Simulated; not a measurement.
# BaYbReO6, r2SCAN: a self-consistent calculation at fixed positions

Program: an electronic-structure code (development build), plane waves with its own PAW datasets. The cell is a crystal's, with a point defect. It was generated, and needn't be a real material.

## Input

Lengths are in Å, energies in eV and positions fractional. Keys for the starting density, mixing and convergence are left out.

```yaml
crystal:
  lattice:
    - [-0.079753, 4.276844, 4.357092]
    - [4.128863, -0.110195, 4.387534]
    - [4.042263, 4.220686, -0.023595]
  atoms:
    - { symbol: Ba, position: [0.255808, 0.24969, 0.255526] }
    - { symbol: Yb, position: [0.496295, 0.501661, 0.494681] }
    - { symbol: Re, position: [0.994154, 0.998081, 0.010231] }
    - { symbol: O, position: [0.743338, 0.26204, 0.250402] }
    - { symbol: O, position: [0.253374, 0.737553, 0.25026] }
    - { symbol: O, position: [0.244308, 0.747786, 0.743356] }
    - { symbol: O, position: [0.74763, 0.258803, 0.727743] }
    - { symbol: O, position: [0.244157, 0.256322, 0.744471] }
    - { symbol: O, position: [0.749863, 0.749063, 0.246968] }
kpoints:
  mp_grid: { grid: [4, 4, 4], shift: [0.0, 0.5, 0.0] }
magnetization:
  spin_polarized: false
scf:
  occupations: { method: gaussian, width: 0.1537 }
  lower_state_search: standard
hamiltonian:
  pseudopotentials: { kind: paw }
  xc: r2scan
total_charge: 2
basis:
  ecutwfc: 500
```

## Result

- Free energy: -34074.0841 eV per cell, -3786.0093 eV per atom (its zero depends on the PAW datasets)
- Energy extrapolated to zero smearing: -34073.9761 eV per cell
- Valence electrons: 83
- k-points at the start of the run: 32
- Spin: not polarised

Electrons near each atom are the smooth valence density's integral over a sphere (radii in Å: Ba 1.40, Yb 1.40, Re 1.40, O 0.95). The spheres may overlap, only waves up to 11 Å⁻¹ are summed, and the values aren't ionic charges.

| Atom | Electrons |
|---|---|
| Ba 1 | 7.24 |
| Yb 2 | 22.42 |
| Re 3 | 12.80 |
| O 4 | 5.54 |
| O 5 | 5.47 |
| O 6 | 5.49 |
| O 7 | 5.43 |
| O 8 | 5.43 |
| O 9 | 5.42 |

Long-wave Fourier components of the smooth valence density, as its integral over the cell times exp(-iG·r), in electrons:

| h k l | d, Å | Re | Im |
|---|---|---|---|
| 0 1 0 | 5.016 | -10.3 | -5.92 |
| 1 0 0 | 4.970 | -9.11 | -6.28 |
| 0 0 1 | 4.877 | -10.2 | -7.56 |
| 1 1 1 | 4.843 | -9.28 | 4.93 |
| 1 1 0 | 4.384 | 34.5 | 1.12 |
| 1 0 1 | 4.301 | 34.3 | 1.59 |
| 0 1 1 | 4.123 | 33.8 | 1.13 |
| 0 1 -1 | 3.089 | 19.3 | 0.50 |
| 2 1 1 | 3.051 | 19.0 | 0.44 |
| 1 -1 0 | 3.037 | 18.9 | 0.43 |
| 1 2 1 | 3.005 | 18.8 | 1.04 |
| 1 0 -1 | 3.002 | 18.6 | -0.10 |
| 1 1 2 | 2.919 | 18.3 | -0.88 |
| 1 2 0 | 2.643 | -9.53 | 2.98 |

This state isn't known to be the ground state.
